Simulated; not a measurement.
# C2SH5, PBE: a self-consistent calculation at fixed positions

Program: an electronic-structure code (development build), plane waves with its own PAW datasets. The system is an isolated atom, molecule or cluster in a periodic box.

## Input

Lengths are in Å, energies in eV and positions fractional. Keys for the starting density, mixing and convergence are left out.

```yaml
crystal:
  lattice:
    - [12.942165, 0.0, 0.0]
    - [0.0, 10.986367, 0.0]
    - [0.0, 0.0, 10.725087]
  atoms:
    - { symbol: C, position: [0.414515303, 0.444908988, 0.444987693], spin: 1.0 }
    - { symbol: S, position: [0.50141227, 0.440350474, 0.575874194], spin: 0.0 }
    - { symbol: C, position: [0.597877915, 0.542464979, 0.508216041], spin: 0.0 }
    - { symbol: H, position: [0.401549516, 0.539513982, 0.417161047], spin: 0.0 }
    - { symbol: H, position: [0.340233443, 0.402063243, 0.4709731], spin: 0.0 }
    - { symbol: H, position: [0.659766557, 0.487134259, 0.471873664], spin: 0.0 }
    - { symbol: H, position: [0.566607984, 0.597936757, 0.440429054], spin: 0.0 }
    - { symbol: H, position: [0.631779697, 0.596166882, 0.582838953], spin: 0.0 }
kpoints:
  mp_grid: { grid: [1, 1, 1], shift: [0.0, 0.0, 0.0] }
magnetization:
  spin_polarized: true
scf:
  occupations: { method: gaussian, width: 0.0242 }
hamiltonian:
  pseudopotentials: { kind: paw }
  xc: pbe
basis:
  ecutwfc: 420
```

## Result

- Free energy: -1482.3043 eV per cell, -185.2880 eV per atom (its zero depends on the PAW datasets)
- Energy extrapolated to zero smearing: -1482.3043 eV per cell
- Valence electrons: 19
- k-points at the start of the run: 1
- Spin: collinear
- Total spin moment of the cell: about 1.0 μB

Electrons near each atom are the smooth valence density's integral over a sphere (radii in Å: C 1.06, S 1.32, H 0.66). The spheres may overlap, only waves up to 11 Å⁻¹ are summed, and the values aren't ionic charges. The spin moments are the program's own, from other spheres that don't overlap.

| Atom | Electrons | Spin moment, μB |
|---|---|---|
| C 1 | 4.12 | 0.14 |
| S 2 | 5.62 | 0.10 |
| C 3 | 4.57 | 0.00 |
| H 4 | 0.86 | 0.01 |
| H 5 | 0.85 | 0.00 |
| H 6 | 0.89 | 0.00 |
| H 7 | 0.95 | 0.00 |
| H 8 | 0.88 | 0.00 |

Long-wave Fourier components of the smooth valence density, as its integral over the cell times exp(-iG·r), in electrons:

| h k l | d, Å | Re | Im |
|---|---|---|---|
| 1 0 0 | 12.942 | -15.7 | 0.79 |
| 0 1 0 | 10.986 | -16.8 | -1.76 |
| 0 0 1 | 10.725 | -16.8 | 0.78 |
| 1 1 0 | 8.376 | 11.8 | 0.89 |
| 1 -1 0 | 8.376 | 15.9 | -2.42 |
| 1 0 1 | 8.258 | 12.6 | -1.84 |
| 1 0 -1 | 8.258 | 15.1 | 0.12 |
| 0 1 1 | 7.675 | 15.2 | 0.81 |
| 0 1 -1 | 7.675 | 14.6 | 2.04 |
| 1 1 1 | 6.601 | -9.72 | 0.44 |
| 1 1 -1 | 6.601 | -11.0 | -1.43 |
| 1 -1 1 | 6.601 | -12.6 | 2.84 |
| 1 -1 -1 | 6.601 | -15.6 | 1.49 |
| 2 0 0 | 6.471 | 8.07 | -0.97 |

This state isn't known to be the ground state.
